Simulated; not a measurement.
# F12K2Nb2, a composed functional: a self-consistent calculation at fixed positions

Program: an electronic-structure code (development build), plane waves with its own PAW datasets. The cell matches entry 2310528 of the Crystallography Open Database, at 1.031 times its volume per atom.

## Input

Lengths are in Å, energies in eV and positions fractional. Keys for the starting density, mixing and convergence are left out.

```yaml
crystal:
  lattice:
    - [5.233637, 0.0, 0.0]
    - [0.0, 5.233637, 0.0]
    - [0.0, 0.0, 10.154063]
  atoms:
    - { symbol: F, position: [0.28, 0.13, 0.11] }
    - { symbol: F, position: [0.13, 0.72, 0.89] }
    - { symbol: F, position: [0.72, 0.87, 0.11] }
    - { symbol: F, position: [0.87, 0.28, 0.89] }
    - { symbol: F, position: [0.72, 0.13, 0.61] }
    - { symbol: F, position: [0.87, 0.72, 0.39] }
    - { symbol: F, position: [0.28, 0.87, 0.61] }
    - { symbol: F, position: [0.13, 0.28, 0.39] }
    - { symbol: F, position: [0.29, 0.71, 0.25] }
    - { symbol: F, position: [0.71, 0.71, 0.75] }
    - { symbol: F, position: [0.71, 0.29, 0.25] }
    - { symbol: F, position: [0.29, 0.29, 0.75] }
    - { symbol: K, position: [0.5, 0.5, 0.0] }
    - { symbol: K, position: [0.5, 0.5, 0.5] }
    - { symbol: Nb, position: [0.0, 0.0, 0.25] }
    - { symbol: Nb, position: [0.0, 0.0, 0.75] }
kpoints:
  mp_grid: { grid: [4, 4, 2], shift: [0.5, 0.5, 0.5] }
magnetization:
  spin_polarized: false
scf:
  occupations: { method: fermi_dirac, width: 0.0262 }
  lower_state_search: "off"
hamiltonian:
  pseudopotentials: { kind: paw }
  xc: { exchange: r2scan, correlation: pbe }
basis:
  ecutwfc: 500
```

## Result

- Free energy: -21939.0489 eV per cell, -1371.1906 eV per atom (its zero depends on the PAW datasets)
- Energy extrapolated to zero smearing: -21939.0489 eV per cell
- Valence electrons: 128
- k-points at the start of the run: 3
- Spin: not polarised

Electrons near each atom are the smooth valence density's integral over a sphere (radii in Å: F 0.96, K 1.40, Nb 1.40). The spheres may overlap, only waves up to 11 Å⁻¹ are summed, and the values aren't ionic charges.

| Atom | Electrons |
|---|---|
| F 1 | 6.66 |
| F 2 | 6.66 |
| F 3 | 6.66 |
| F 4 | 6.66 |
| F 5 | 6.66 |
| F 6 | 6.66 |
| F 7 | 6.66 |
| F 8 | 6.66 |
| F 9 | 6.66 |
| F 10 | 6.66 |
| F 11 | 6.66 |
| F 12 | 6.66 |
| K 13 | 7.86 |
| K 14 | 7.86 |
| Nb 15 | 10.64 |
| Nb 16 | 10.64 |

Long-wave Fourier components of the smooth valence density, as its integral over the cell times exp(-iG·r), in electrons:

| h k l | d, Å | Re | Im |
|---|---|---|---|
| 0 1 0 | 5.234 | 11.4 | 0.00 |
| 1 0 0 | 5.234 | 11.4 | 0.00 |
| 0 0 2 | 5.077 | -21.2 | 0.00 |
| 1 1 0 | 3.701 | 22.6 | 0.00 |
| 1 -1 0 | 3.701 | 22.6 | 0.00 |
| 0 1 2 | 3.644 | -18.8 | -20.6 |
| 0 1 -2 | 3.644 | -18.8 | 20.6 |
| 1 0 2 | 3.644 | -18.8 | 20.6 |
| 1 0 -2 | 3.644 | -18.8 | -20.6 |
| 1 1 1 | 3.477 | 0.00 | -0.64 |
| 1 1 -1 | 3.477 | 0.00 | 0.64 |
| 1 -1 1 | 3.477 | 0.00 | 0.64 |
| 1 -1 -1 | 3.477 | 0.00 | -0.64 |
| 1 1 2 | 2.991 | -4.99 | 0.00 |

This state isn't known to be the ground state.
